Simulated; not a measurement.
# S2KRh2, PBE: a self-consistent calculation at fixed positions

Program: an electronic-structure code (development build), plane waves with its own PAW datasets. The cell is a known structure type with other elements put in, then strained and with its atoms displaced. It was generated, and needn't be a real material.

## Input

Lengths are in Å, energies in eV and positions fractional. Keys for the starting density, mixing and convergence are left out.

```yaml
crystal:
  lattice:
    - [0.036656, 3.730115, 0.005077]
    - [3.67611, 0.036656, 0.022248]
    - [1.818078, 1.874645, -6.442772]
  atoms:
    - { symbol: S, position: [0.378048, 0.379338, 0.286334] }
    - { symbol: S, position: [0.602619, 0.621573, 0.726036] }
    - { symbol: K, position: [0.026223, 0.02225, 0.99087] }
    - { symbol: Rh, position: [0.732678, 0.270035, 0.509712] }
    - { symbol: Rh, position: [0.257652, 0.747876, 0.511725] }
kpoints:
  mp_grid: { grid: [5, 5, 3], shift: [0.0, 0.5, 0.0] }
magnetization:
  spin_polarized: false
scf:
  occupations: { method: fermi_dirac }
  lower_state_search: "off"
hamiltonian:
  pseudopotentials: { kind: paw }
  xc: pbe
basis:
  ecutwfc: 420
```

## Result

- Free energy: -16149.3771 eV per cell, -3229.8754 eV per atom (its zero depends on the PAW datasets)
- Energy extrapolated to zero smearing: -16149.3224 eV per cell
- Valence electrons: 55
- k-points at the start of the run: 38
- Spin: not polarised

Electrons near each atom are the smooth valence density's integral over a sphere (radii in Å: S 1.32, K 1.40, Rh 1.40). The spheres may overlap, only waves up to 11 Å⁻¹ are summed, and the values aren't ionic charges.

| Atom | Electrons |
|---|---|
| S 1 | 5.66 |
| S 2 | 5.82 |
| K 3 | 7.90 |
| Rh 4 | 16.81 |
| Rh 5 | 16.81 |

Long-wave Fourier components of the smooth valence density, as its integral over the cell times exp(-iG·r), in electrons:

| h k l | d, Å | Re | Im |
|---|---|---|---|
| 0 0 1 | 6.456 | -24.6 | 2.57 |
| 1 0 0 | 3.586 | -1.32 | -1.33 |
| 1 0 1 | 3.581 | 4.55 | -0.77 |
| 0 1 0 | 3.546 | -0.81 | -0.70 |
| 0 1 1 | 3.524 | 3.69 | -0.51 |
| 0 0 2 | 3.228 | 22.3 | -2.02 |
| 1 0 -1 | 2.822 | 9.61 | -0.55 |
| 1 0 2 | 2.815 | 7.18 | -0.12 |
| 0 1 -1 | 2.812 | 9.84 | -0.78 |
| 0 1 2 | 2.779 | 7.61 | -0.23 |
| 1 1 1 | 2.644 | -10.8 | 0.78 |
| 1 -1 0 | 2.592 | -10.1 | -1.46 |
| 1 1 0 | 2.456 | 21.8 | -1.65 |
| 1 1 2 | 2.438 | 19.7 | -3.55 |

This state isn't known to be the ground state.
